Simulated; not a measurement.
# PuAu2Si2, a composed functional: a self-consistent calculation at fixed positions

Program: an electronic-structure code (development build), plane waves with its own PAW datasets. The cell matches entry 1510460 of the Crystallography Open Database, at 1.040 times its volume per atom.

## Input

Lengths are in Å, energies in eV and positions fractional. Keys for the starting density, mixing and convergence are left out.

```yaml
crystal:
  lattice:
    - [0.0, 4.307026, 0.0]
    - [4.307026, 0.0, 0.0]
    - [2.153513, 2.153513, -5.164682]
  atoms:
    - { symbol: Pu, position: [0.0, 0.0, 0.0] }
    - { symbol: Au, position: [0.75, 0.25, 0.5] }
    - { symbol: Au, position: [0.25, 0.75, 0.5] }
    - { symbol: Si, position: [0.3312, 0.3312, 0.3376] }
    - { symbol: Si, position: [0.6688, 0.6688, 0.6624] }
kpoints:
  mp_grid: { grid: [5, 5, 4], shift: [0.5, 0.5, 0.0] }
magnetization:
  spin_polarized: false
scf:
  occupations: { method: fermi_dirac }
  lower_state_search: "off"
hamiltonian:
  pseudopotentials: { kind: paw }
  xc: { exchange: { pbe: 0.25, rpw86: 0.75 }, correlation: lyp }
basis:
  ecutwfc: 420
```

## Result

- Free energy: -42804.0413 eV per cell, -8560.8083 eV per atom (its zero depends on the PAW datasets)
- Energy extrapolated to zero smearing: -42803.7595 eV per cell
- Valence electrons: 62
- k-points at the start of the run: 33
- Spin: not polarised

Electrons near each atom are the smooth valence density's integral over a sphere (radii in Å: Pu 1.40, Au 1.40, Si 1.40). The spheres may overlap, only waves up to 11 Å⁻¹ are summed, and the values aren't ionic charges.

| Atom | Electrons |
|---|---|
| Pu 1 | 13.16 |
| Au 2 | 18.46 |
| Au 3 | 18.46 |
| Si 4 | 4.12 |
| Si 5 | 4.12 |

Long-wave Fourier components of the smooth valence density, as the integral over the cell of the density times exp(-iG·r), in electrons:

| h k l | d, Å | Re | Im |
|---|---|---|---|
| 0 0 1 | 5.165 | -22.6 | 0.00 |
| 0 1 0 | 3.975 | 8.00 | 0.00 |
| 0 1 1 | 3.975 | 8.01 | 0.00 |
| 1 0 0 | 3.975 | 8.00 | 0.00 |
| 1 0 1 | 3.975 | 8.01 | 0.00 |
| 1 1 1 | 3.046 | -13.9 | 0.00 |
| 1 -1 0 | 3.046 | -13.9 | 0.00 |
| 0 1 2 | 2.689 | 7.87 | 0.00 |
| 0 1 -1 | 2.689 | 7.87 | 0.00 |
| 1 0 2 | 2.689 | 7.87 | 0.00 |
| 1 0 -1 | 2.689 | 7.87 | 0.00 |
| 1 1 0 | 2.623 | 25.8 | 0.00 |
| 1 1 2 | 2.623 | 25.8 | 0.00 |
| 1 -1 1 | 2.623 | 25.8 | 0.00 |

A later search on this cell and these settings reached a state 1.4 meV per atom lower, so the state above isn't the ground state.
